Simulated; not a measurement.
# B2O7N2F2, r2SCAN: a self-consistent calculation at fixed positions

Program: an electronic-structure code (development build), plane waves with its own PAW datasets. The cell is a known structure type with other elements put in, at an estimated volume. It was generated, and needn't be a real material.

## Input

Lengths are in Å, energies in eV and positions fractional. Keys for the starting density, mixing and convergence are left out.

```yaml
crystal:
  lattice:
    - [-4.563591, 0.0, 0.0]
    - [0.0, 0.0, 4.331986]
    - [0.0, 6.644863, 2.165993]
  atoms:
    - { symbol: B, position: [0.0, 0.11948, 0.75804] }
    - { symbol: B, position: [0.0, 0.87752, 0.24196] }
    - { symbol: O, position: [0.5, 0.2883, 0.7654] }
    - { symbol: O, position: [0.5, 0.0537, 0.2346] }
    - { symbol: O, position: [0.2881, 0.6774, 0.6252] }
    - { symbol: O, position: [0.7119, 0.3026, 0.3748] }
    - { symbol: O, position: [0.7119, 0.6774, 0.6252] }
    - { symbol: O, position: [0.2881, 0.3026, 0.3748] }
    - { symbol: "N", position: [0.5, 0.5503, 0.6754] }
    - { symbol: "N", position: [0.5, 0.2257, 0.3246] }
    - { symbol: F, position: [0.746, 0.768, 0.0] }
    - { symbol: F, position: [0.254, 0.768, 0.0] }
    - { symbol: O, position: [0.0, 0.282, 0.0] }
kpoints:
  mp_grid: { grid: [4, 5, 3], shift: [0.5, 0.5, 0.5] }
magnetization:
  spin_polarized: false
scf:
  occupations: { method: fermi_dirac }
  lower_state_search: "off"
hamiltonian:
  pseudopotentials: { kind: paw }
  xc: r2scan
basis:
  ecutwfc: 500
```

## Result

- Free energy: -6645.9623 eV per cell, -511.2279 eV per atom (its zero depends on the PAW datasets)
- Energy extrapolated to zero smearing: -6645.7439 eV per cell
- Valence electrons: 72
- k-points at the start of the run: 16
- Spin: not polarised

Electrons near each atom are the smooth valence density's integral over a sphere (radii in Å: B 1.15, O 0.95, N 1.02, F 0.96). The spheres may overlap, only waves up to 11 Å⁻¹ are summed, and the values aren't ionic charges.

| Atom | Electrons |
|---|---|
| B 1 | 1.72 |
| B 2 | 1.72 |
| O 3 | 6.32 |
| O 4 | 6.32 |
| O 5 | 6.34 |
| O 6 | 6.34 |
| O 7 | 6.34 |
| O 8 | 6.34 |
| N 9 | 8.57 |
| N 10 | 8.57 |
| F 11 | 6.53 |
| F 12 | 6.53 |
| O 13 | 5.25 |

Long-wave Fourier components of the smooth valence density, as its integral over the cell times exp(-iG·r), in electrons:

| h k l | d, Å | Re | Im |
|---|---|---|---|
| 0 0 1 | 6.645 | 0.52 | 0.00 |
| 1 0 0 | 4.564 | -14.5 | 0.00 |
| 0 1 0 | 4.119 | -4.40 | -2.29 |
| 0 1 1 | 4.119 | -4.40 | -2.29 |
| 1 0 1 | 3.762 | 10.1 | 0.00 |
| 1 0 -1 | 3.762 | 10.1 | 0.00 |
| 0 0 2 | 3.322 | 0.89 | 0.00 |
| 0 1 2 | 3.097 | 17.6 | 16.2 |
| 0 1 -1 | 3.097 | 17.6 | 16.2 |
| 1 1 0 | 3.058 | 1.30 | 3.32 |
| 1 1 1 | 3.058 | 1.30 | 3.32 |
| 1 -1 0 | 3.058 | 1.30 | -3.32 |
| 1 -1 -1 | 3.058 | 1.30 | -3.32 |
| 1 0 2 | 2.686 | 13.2 | 0.00 |

This state isn't known to be the ground state.
